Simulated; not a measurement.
# SbAu2Pb, HSE06: a self-consistent calculation at fixed positions

Program: an electronic-structure code (development build), plane waves with its own PAW datasets. The cell is a known structure type with other elements put in, at an estimated volume, with no exact symmetry. It was generated, and needn't be a real material.

## Input

Lengths are in Å, energies in eV and positions fractional. Keys for the starting density, mixing and convergence are left out.

```yaml
crystal:
  lattice:
    - [0.10959793, 3.68136813, 3.72612354]
    - [3.61290263, 0.08898743, 3.74673404]
    - [3.60999609, 3.69907307, 0.09189398]
  atoms:
    - { symbol: Sb, position: [0.497589, 0.507181, 0.520139] }
    - { symbol: Au, position: [0.244648, 0.26361, 0.243169] }
    - { symbol: Au, position: [0.752153, 0.74332, 0.747392] }
    - { symbol: Pb, position: [0.019666, 0.98709, 0.004514] }
kpoints:
  mp_grid: { grid: [3, 3, 3], shift: [0, 0, 0] }
magnetization:
  spin_polarized: false
scf:
  occupations: { method: fermi_dirac, width: 0.0428 }
hamiltonian:
  pseudopotentials: { kind: paw }
  xc: hse06
basis:
  ecutwfc: 420
```

## Result

The hybrid ran on the mesh above. Its free energy and density were then corrected to a 4×4×4 mesh, by adding the change that a PBE run showed between the two meshes.

- Free energy: -44702.9515 eV per cell, -11175.7379 eV per atom (its zero depends on the PAW datasets)
- Valence electrons: 67
- k-points at the start of the run: 14
- Spin: not polarised

Electrons near each atom are the smooth valence density's integral over a sphere (radii in Å: Sb 1.40, Au 1.40, Pb 1.40). The spheres may overlap, only waves up to 11 Å⁻¹ are summed, and the values aren't ionic charges.

| Atom | Electrons |
|---|---|
| Sb 1 | 12.90 |
| Au 2 | 17.77 |
| Au 3 | 17.77 |
| Pb 4 | 11.91 |

Long-wave Fourier components of the smooth valence density, as its integral over the cell times exp(-iG·r), in electrons:

| h k l | d, Å | Re | Im |
|---|---|---|---|
| 1 1 1 | 4.303 | -0.35 | 1.06 |
| 0 1 0 | 4.165 | -3.16 | 1.32 |
| 0 0 1 | 4.162 | -0.80 | 1.12 |
| 1 0 0 | 4.131 | -0.66 | -1.35 |
| 1 1 0 | 3.689 | -8.18 | -0.36 |
| 1 0 1 | 3.644 | -8.29 | -3.56 |
| 0 1 1 | 3.554 | -8.19 | -1.46 |
| 2 1 1 | 2.617 | 34.5 | -1.74 |
| 1 2 1 | 2.599 | 34.2 | -1.56 |
| 1 1 2 | 2.582 | 33.8 | -1.78 |
| 0 1 -1 | 2.568 | 33.8 | 0.25 |
| 1 0 -1 | 2.521 | 33.1 | 0.10 |
| 1 -1 0 | 2.508 | 32.8 | -0.14 |
| 2 2 1 | 2.252 | -2.54 | 0.65 |

This state isn't known to be the ground state.
